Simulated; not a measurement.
# Cs2F6Co, PBE +U: a self-consistent calculation at fixed positions

Program: an electronic-structure code (development build), plane waves with its own PAW datasets. The cell matches entry 1532033 of the Crystallography Open Database, at 1.018 times its volume per atom.

## Input

Lengths are in Å, energies in eV and positions fractional. Keys for the starting density, mixing and convergence are left out.

```yaml
crystal:
  lattice:
    - [0.0, 4.48362671, 4.48362671]
    - [4.48362671, 0.0, 4.48362671]
    - [4.48362671, 4.48362671, 0.0]
  atoms:
    - { symbol: Cs, position: [0.25, 0.25, 0.25] }
    - { symbol: Cs, position: [0.75, 0.75, 0.75] }
    - { symbol: F, position: [0.805, 0.195, 0.195] }
    - { symbol: F, position: [0.195, 0.805, 0.195] }
    - { symbol: F, position: [0.195, 0.805, 0.805] }
    - { symbol: F, position: [0.805, 0.195, 0.805] }
    - { symbol: F, position: [0.195, 0.195, 0.805] }
    - { symbol: F, position: [0.805, 0.805, 0.195] }
    - { symbol: Co, position: [0.0, 0.0, 0.0] }
kpoints:
  mp_grid: { grid: [4, 4, 4], shift: [0.0, 0.0, 0.0] }
magnetization:
  spin_polarized: true
scf:
  occupations: { method: fermi_dirac, width: 0.0823 }
hamiltonian:
  pseudopotentials: { kind: paw }
  xc: pbe
  hubbard:
    projectors: all-electron-ortho-atomic
    sites: [{ species: Co, l: d, u_eff: 2.02 }]
total_charge: 1
basis:
  ecutwfc: 420
```

## Result

- Free energy: -21322.4085 eV per cell, -2369.1565 eV per atom (its zero depends on the PAW datasets)
- Energy extrapolated to zero smearing: -21322.4011 eV per cell
- Valence electrons: 76
- k-points at the start of the run: 36 (the crystal's symmetry wasn't imposed)
- Spin: collinear
- Total spin moment of the cell: about 2.0 μB

Electrons near each atom are the smooth valence density's integral over a sphere (radii in Å: Cs 1.40, F 0.96, Co 1.39). The spheres may overlap, only waves up to 11 Å⁻¹ are summed, and the values aren't ionic charges. The spin moments are the program's own, from other spheres that don't overlap.

| Atom | Electrons | Spin moment, μB |
|---|---|---|
| Cs 1 | 6.63 | 0.01 |
| Cs 2 | 6.63 | 0.01 |
| F 3 | 6.65 | 0.07 |
| F 4 | 6.65 | 0.07 |
| F 5 | 6.65 | 0.07 |
| F 6 | 6.65 | 0.07 |
| F 7 | 6.65 | 0.07 |
| F 8 | 6.65 | 0.07 |
| Co 9 | 19.43 | 1.36 |

Eigenvalues of the Hubbard occupation matrices (spin up; spin down):

- Co 9 3d: 0.56 0.56 0.99 0.99 1.00; 0.38 0.38 0.48 0.48 0.99

Long-wave Fourier components of the smooth valence density, as its integral over the cell times exp(-iG·r), in electrons:

| h k l | d, Å | Re | Im |
|---|---|---|---|
| 0 1 0 | 5.177 | 27.8 | 0.00 |
| 1 0 0 | 5.177 | 27.8 | 0.00 |
| 1 1 1 | 5.177 | 27.8 | 0.00 |
| 0 0 1 | 5.177 | 27.8 | 0.00 |
| 0 1 1 | 4.484 | 19.0 | 0.00 |
| 1 0 1 | 4.484 | 19.0 | 0.00 |
| 1 1 0 | 4.484 | 19.0 | 0.00 |
| 1 -1 0 | 3.170 | 13.1 | 0.00 |
| 1 2 1 | 3.170 | 13.1 | 0.00 |
| 2 1 1 | 3.170 | 13.2 | 0.00 |
| 0 1 -1 | 3.170 | 13.1 | 0.00 |
| 1 0 -1 | 3.170 | 13.2 | 0.00 |
| 1 1 2 | 3.170 | 13.2 | 0.00 |
| 0 2 1 | 2.704 | 9.58 | 0.00 |

This state isn't known to be the ground state.
